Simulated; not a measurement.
# NaNiSe2, a composed functional: a self-consistent calculation at fixed positions

Program: an electronic-structure code (development build), plane waves with its own PAW datasets. The cell is a known structure type with other elements put in, then strained and with its atoms displaced. It was generated, and needn't be a real material.

## Input

Lengths are in Å, energies in eV and positions fractional. Keys for the starting density, mixing and convergence are left out.

```yaml
crystal:
  lattice:
    - [1.815168, 3.165423, 0.062054]
    - [-1.84605, 3.183253, 0.045432]
    - [0.040336, -2.004065, 6.295385]
  atoms:
    - { symbol: Na, position: [0.483816, 0.554008, 0.510427] }
    - { symbol: Ni, position: [0.965643, 0.044504, 0.987173], spin: 2.0 }
    - { symbol: Se, position: [0.19843, 0.306752, 0.797839] }
    - { symbol: Se, position: [0.748761, 0.764144, 0.243062] }
kpoints:
  mp_grid: { grid: [6, 6, 3], shift: [0, 0, 0] }
magnetization:
  spin_polarized: true
scf:
  occupations: { method: gaussian, width: 0.0312 }
hamiltonian:
  pseudopotentials: { kind: paw }
  xc:
    exchange: pbe
    correlation: pbe
    exx: { coeff: 0.376, omega: 0.196 }
basis:
  ecutwfc: 420
```

## Result

- Free energy: -18268.7454 eV per cell, -4567.1863 eV per atom (its zero depends on the PAW datasets)
- Energy extrapolated to zero smearing: -18268.7453 eV per cell
- Valence electrons: 59
- k-points at the start of the run: 56
- Spin: collinear
- Total spin moment of the cell: about 1.0 μB

Electrons near each atom are the smooth valence density's integral over a sphere (radii in Å: Na 1.40, Ni 1.38, Se 1.40). The spheres may overlap, only waves up to 11 Å⁻¹ are summed, and the values aren't ionic charges. The spin moments are the program's own, from other spheres that don't overlap.

| Atom | Electrons | Spin moment, μB |
|---|---|---|
| Na 1 | 8.49 | 0.01 |
| Ni 2 | 17.38 | 1.53 |
| Se 3 | 15.22 | -0.07 |
| Se 4 | 15.02 | -0.31 |

Long-wave Fourier components of the smooth valence density, as its integral over the cell times exp(-iG·r), in electrons:

| h k l | d, Å | Re | Im |
|---|---|---|---|
| 0 0 1 | 6.328 | 13.4 | 1.25 |
| 0 0 2 | 3.164 | -0.18 | 6.77 |
| 0 1 0 | 3.146 | 3.91 | -0.91 |
| 1 0 0 | 3.128 | 10.2 | 2.83 |
| 1 1 -1 | 3.112 | 2.56 | -1.08 |
| 1 1 0 | 3.041 | -1.89 | -1.20 |
| 0 1 -1 | 3.011 | -2.70 | -4.54 |
| 1 0 -1 | 2.973 | 0.15 | -3.08 |
| 1 0 1 | 2.660 | 38.3 | 4.71 |
| 0 1 1 | 2.656 | 36.1 | -11.5 |
| 1 1 -2 | 2.596 | 36.3 | 0.17 |
| 1 1 1 | 2.477 | 3.63 | 2.50 |
| 0 1 -2 | 2.429 | 1.08 | -4.01 |
| 1 0 -2 | 2.398 | -2.04 | -4.42 |

This state isn't known to be the ground state.
